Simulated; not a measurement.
# TaSe2Pb, PBE: a self-consistent calculation at fixed positions

Program: an electronic-structure code (development build), plane waves with its own PAW datasets. The cell is strained, with displaced atoms. It was generated, and needn't be a real material.

## Input

Lengths are in Å, energies in eV and positions fractional. Keys for the starting density, mixing and convergence are left out.

```yaml
crystal:
  lattice:
    - [3.437673, -0.009679, -0.021688]
    - [-1.727218, 2.949358, 0.054827]
    - [-0.058949, 0.138041, 9.323779]
  atoms:
    - { symbol: Ta, position: [0.333671, 0.662482, 0.506533] }
    - { symbol: Se, position: [0.013134, 0.989918, 0.30594] }
    - { symbol: Se, position: [0.010567, 0.005127, 0.693101] }
    - { symbol: Pb, position: [0.003642, 0.9846, 0.002151] }
kpoints:
  mp_grid: { grid: [6, 6, 2], shift: [0.0, 0.5, 0.0] }
magnetization:
  spin_polarized: false
scf:
  occupations: { method: fermi_dirac }
  lower_state_search: "off"
hamiltonian:
  pseudopotentials: { kind: paw }
  xc: pbe
basis:
  ecutwfc: 420
```

## Result

- Free energy: -32779.0413 eV per cell, -8194.7603 eV per atom (its zero depends on the PAW datasets)
- Energy extrapolated to zero smearing: -32779.0145 eV per cell
- Valence electrons: 59
- k-points at the start of the run: 36
- Spin: not polarised

Electrons near each atom are the smooth valence density's integral over a sphere (radii in Å: Ta 1.40, Se 1.40, Pb 1.40). The spheres may overlap, only waves up to 11 Å⁻¹ are summed, and the values aren't ionic charges.

| Atom | Electrons |
|---|---|
| Ta 1 | 11.11 |
| Se 2 | 15.10 |
| Se 3 | 15.19 |
| Pb 4 | 11.99 |

Long-wave Fourier components of the smooth valence density, as the integral over the cell of the density times exp(-iG·r), in electrons:

| h k l | d, Å | Re | Im |
|---|---|---|---|
| 0 0 1 | 9.320 | -9.65 | 0.28 |
| 0 0 2 | 4.660 | -0.50 | -1.18 |
| 0 0 3 | 3.107 | 20.6 | 0.71 |
| 1 -1 0 | 2.975 | 25.8 | 2.84 |
| 1 0 0 | 2.962 | 25.6 | -7.30 |
| 0 1 0 | 2.943 | 25.4 | 6.45 |
| 1 -1 -1 | 2.856 | 4.00 | -5.42 |
| 0 1 1 | 2.831 | 3.60 | -4.80 |
| 1 0 1 | 2.826 | 2.84 | 5.36 |
| 1 0 -1 | 2.819 | 2.70 | 5.78 |
| 1 -1 1 | 2.813 | 1.24 | -5.56 |
| 0 1 -1 | 2.783 | 2.03 | -4.24 |
| 1 -1 -2 | 2.538 | -12.0 | 5.23 |
| 0 1 2 | 2.523 | -11.4 | 4.67 |

This state isn't known to be the ground state.
